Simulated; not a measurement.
# MgN2Be2, a composed functional: a self-consistent calculation at fixed positions

Program: an electronic-structure code (development build), plane waves with its own PAW datasets. The cell is strained, with displaced atoms. It was generated, and needn't be a real material.

## Input

Lengths are in Å, energies in eV and positions fractional. Keys for the starting density, mixing and convergence are left out.

```yaml
crystal:
  lattice:
    - [1.499176, 2.548217, 0.030541]
    - [-1.448867, 2.519171, 0.022088]
    - [0.014553, 0.052313, 5.173875]
  atoms:
    - { symbol: Mg, position: [0.945151, 0.017856, 0.021695] }
    - { symbol: "N", position: [0.301862, 0.37001, 0.263537] }
    - { symbol: "N", position: [0.679158, 0.694202, 0.71875] }
    - { symbol: Be, position: [0.363412, 0.353756, 0.615285] }
    - { symbol: Be, position: [0.692816, 0.635534, 0.393785] }
kpoints:
  mp_grid: { grid: [7, 7, 4], shift: [0.0, 0.5, 0.0] }
magnetization:
  spin_polarized: false
scf:
  occupations: { method: methfessel_paxton, width: 0.0142 }
  lower_state_search: "off"
hamiltonian:
  pseudopotentials: { kind: paw }
  xc:
    exchange: { pbe: { weight: 1.0, kappa: 0.993, mu: 0.1513 } }
    correlation: lda
basis:
  ecutwfc: 420
```

## Result

- Free energy: -2892.7130 eV per cell, -578.5426 eV per atom (its zero depends on the PAW datasets)
- Energy extrapolated to zero smearing: -2892.7130 eV per cell
- Valence electrons: 24
- k-points at the start of the run: 99
- Spin: not polarised

Electrons near each atom are the smooth valence density's integral over a sphere (radii in Å: Mg 1.40, N 1.02, Be 1.31). The spheres may overlap, only waves up to 11 Å⁻¹ are summed, and the values aren't ionic charges.

| Atom | Electrons |
|---|---|
| Mg 1 | 9.69 |
| N 2 | 5.17 |
| N 3 | 5.16 |
| Be 4 | 3.53 |
| Be 5 | 3.66 |

Long-wave Fourier components of the smooth valence density, as the integral over the cell of the density times exp(-iG·r), in electrons:

| h k l | d, Å | Re | Im |
|---|---|---|---|
| 0 0 1 | 5.173 | 5.26 | -1.18 |
| 0 0 2 | 2.587 | 0.54 | -2.52 |
| 1 0 0 | 2.570 | 3.53 | 2.17 |
| 1 1 0 | 2.533 | 2.59 | 2.09 |
| 0 1 0 | 2.526 | 2.94 | -0.10 |
| 1 0 1 | 2.315 | 1.94 | 0.65 |
| 1 1 1 | 2.293 | 10.8 | 0.24 |
| 1 0 -1 | 2.288 | 10.7 | 2.93 |
| 0 1 1 | 2.275 | 2.49 | -0.94 |
| 0 1 -1 | 2.265 | 10.9 | -1.11 |
| 1 1 -1 | 2.257 | 2.50 | 2.96 |
| 1 0 2 | 1.837 | 7.50 | 0.84 |
| 1 1 2 | 1.828 | 6.73 | -0.29 |
| 0 1 2 | 1.812 | 7.46 | -2.26 |

This state isn't known to be the ground state.
